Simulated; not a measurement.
# Ba2V2F6, r2SCAN +U: a self-consistent calculation at fixed positions

Program: an electronic-structure code (development build), plane waves with its own PAW datasets. The cell is a known structure type with other elements put in, at an estimated volume. It was generated, and needn't be a real material.

## Input

Lengths are in Å, energies in eV and positions fractional. Keys for the starting density, mixing and convergence are left out.

```yaml
crystal:
  lattice:
    - [4.10200425, 0.0, 4.11954141]
    - [0.0, 4.10200425, 0.0]
    - [4.10200425, 0.0, -4.11954141]
  atoms:
    - { symbol: Ba, position: [0.0, 0.0, 0.0] }
    - { symbol: Ba, position: [0.5, 0.0, 0.5] }
    - { symbol: V, position: [0.491, 0.5, 0.009], spin: 2.0 }
    - { symbol: V, position: [0.991, 0.5, 0.509], spin: 2.0 }
    - { symbol: F, position: [0.258, 0.5, 0.242] }
    - { symbol: F, position: [0.758, 0.5, 0.742] }
    - { symbol: F, position: [0.0075, 0.0, 0.4925] }
    - { symbol: F, position: [0.5075, 0.0, 0.9925] }
    - { symbol: F, position: [0.2575, 0.5, 0.7425] }
    - { symbol: F, position: [0.7575, 0.5, 0.2425] }
kpoints:
  mp_grid: { grid: [3, 5, 3], shift: [0.0, 0.5, 0.0] }
magnetization:
  spin_polarized: true
scf:
  occupations: { method: gaussian, width: 0.0445 }
hamiltonian:
  pseudopotentials: { kind: paw }
  xc: r2scan
  hubbard:
    projectors: all-electron-ortho-atomic
    sites: [{ species: V, l: d, u_eff: 4.51 }]
basis:
  ecutwfc: 500
```

## Result

- Free energy: -22629.0086 eV per cell, -2262.9009 eV per atom (its zero depends on the PAW datasets)
- Energy extrapolated to zero smearing: -22629.0076 eV per cell
- Valence electrons: 88
- k-points at the start of the run: 12
- Spin: collinear
- Total spin moment of the cell: about 7.4 μB

Electrons near each atom are the smooth valence density's integral over a sphere (radii in Å: Ba 1.40, V 1.40, F 0.96). The spheres may overlap, only waves up to 11 Å⁻¹ are summed, and the values aren't ionic charges. The spin moments are the program's own, from other spheres that don't overlap.

| Atom | Electrons | Spin moment, μB |
|---|---|---|
| Ba 1 | 7.48 | 0.16 |
| Ba 2 | 7.48 | 0.16 |
| V 3 | 12.49 | 2.16 |
| V 4 | 12.49 | 2.16 |
| F 5 | 6.81 | 0.04 |
| F 6 | 6.81 | 0.04 |
| F 7 | 6.80 | 0.04 |
| F 8 | 6.80 | 0.04 |
| F 9 | 6.80 | 0.04 |
| F 10 | 6.80 | 0.04 |

Long-wave Fourier components of the smooth valence density, as its integral over the cell times exp(-iG·r), in electrons:

| h k l | d, Å | Re | Im |
|---|---|---|---|
| 1 0 -1 | 4.120 | -21.1 | -1.19 |
| 0 1 0 | 4.102 | -21.3 | 0.00 |
| 1 0 1 | 4.102 | -21.3 | 0.00 |
| 0 0 2 | 2.907 | 11.9 | -2.96 |
| 1 1 -1 | 2.907 | 11.9 | 2.97 |
| 1 -1 -1 | 2.907 | 11.9 | 2.97 |
| 2 0 0 | 2.907 | 11.9 | 2.96 |
| 1 1 1 | 2.901 | 11.9 | 0.00 |
| 1 -1 1 | 2.901 | 11.9 | 0.00 |
| 0 1 2 | 2.372 | 18.0 | 4.33 |
| 0 1 -2 | 2.372 | 18.0 | -4.33 |
| 2 1 0 | 2.372 | 18.0 | -4.33 |
| 2 -1 0 | 2.372 | 18.0 | -4.33 |
| 2 0 -2 | 2.060 | 38.6 | -2.09 |

This state isn't known to be the ground state.
